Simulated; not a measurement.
# Pd4Te8, PBE: a self-consistent calculation at fixed positions

Program: an electronic-structure code (development build), plane waves with its own PAW datasets. The cell is a slab in vacuum. It was generated, and needn't be a real material.

## Input

Lengths are in Å, energies in eV and positions fractional. Keys for the starting density, mixing and convergence are left out.

```yaml
crystal:
  lattice:
    - [5.100357, 0.0, 0.0]
    - [0.118204, -4.029015, 0.0]
    - [0.0, 0.0, 24.110217]
  atoms:
    - { symbol: Pd, position: [0.98194, 0.267729, 0.065865] }
    - { symbol: Pd, position: [0.026395, 0.762577, 0.206132] }
    - { symbol: Pd, position: [0.032256, 0.334723, 0.350182] }
    - { symbol: Pd, position: [0.002802, 0.818932, 0.478735] }
    - { symbol: Te, position: [0.266187, 0.776251, 0.107679] }
    - { symbol: Te, position: [0.245725, 0.314044, 0.252955] }
    - { symbol: Te, position: [0.293925, 0.850334, 0.382451] }
    - { symbol: Te, position: [0.242023, 0.475806, 0.528153] }
    - { symbol: Te, position: [0.76819, 0.769571, 0.015006] }
    - { symbol: Te, position: [0.780689, 0.320933, 0.158115] }
    - { symbol: Te, position: [0.737161, 0.827521, 0.295097] }
    - { symbol: Te, position: [0.760487, 0.345913, 0.428096] }
kpoints:
  mp_grid: { grid: [4, 5, 1], shift: [0.5, 0.5, 0.0] }
magnetization:
  spin_polarized: false
scf:
  occupations: { method: fermi_dirac }
  lower_state_search: "off"
hamiltonian:
  pseudopotentials: { kind: paw }
  xc: pbe
basis:
  ecutwfc: 420
```

## Result

- Free energy: -83729.7353 eV per cell, -6977.4779 eV per atom (its zero depends on the PAW datasets)
- Energy extrapolated to zero smearing: -83729.6227 eV per cell
- Valence electrons: 200
- k-points at the start of the run: 10
- Spin: not polarised

Electrons near each atom are the smooth valence density's integral over a sphere (radii in Å: Pd 1.40, Te 1.40). The spheres may overlap, only waves up to 11 Å⁻¹ are summed, and the values aren't ionic charges.

| Atom | Electrons |
|---|---|
| Pd 1 | 17.55 |
| Pd 2 | 17.74 |
| Pd 3 | 17.81 |
| Pd 4 | 17.68 |
| Te 5 | 14.08 |
| Te 6 | 14.26 |
| Te 7 | 14.18 |
| Te 8 | 14.29 |
| Te 9 | 14.07 |
| Te 10 | 14.21 |
| Te 11 | 14.09 |
| Te 12 | 14.28 |

Long-wave Fourier components of the smooth valence density, as its integral over the cell times exp(-iG·r), in electrons:

| h k l | d, Å | Re | Im |
|---|---|---|---|
| 0 0 1 | 24.110 | -16.5 | -112 |
| 0 0 2 | 12.055 | 17.7 | -1.86 |
| 0 0 3 | 8.037 | -8.47 | -30.2 |
| 0 0 4 | 6.028 | 11.0 | -10.0 |
| 1 0 0 | 5.098 | 60.4 | -3.92 |
| 1 0 1 | 4.988 | -4.15 | -13.7 |
| 1 0 -1 | 4.988 | -1.20 | 52.5 |
| 0 0 5 | 4.822 | -4.85 | -8.80 |
| 1 0 2 | 4.696 | 4.78 | -0.14 |
| 1 0 -2 | 4.696 | 12.9 | 10.8 |
| 1 0 3 | 4.305 | -0.12 | 2.31 |
| 1 0 -3 | 4.305 | -18.7 | 25.8 |
| 0 1 0 | 4.029 | -13.7 | 10.8 |
| 0 0 6 | 4.018 | 6.70 | -17.7 |

This state isn't known to be the ground state.
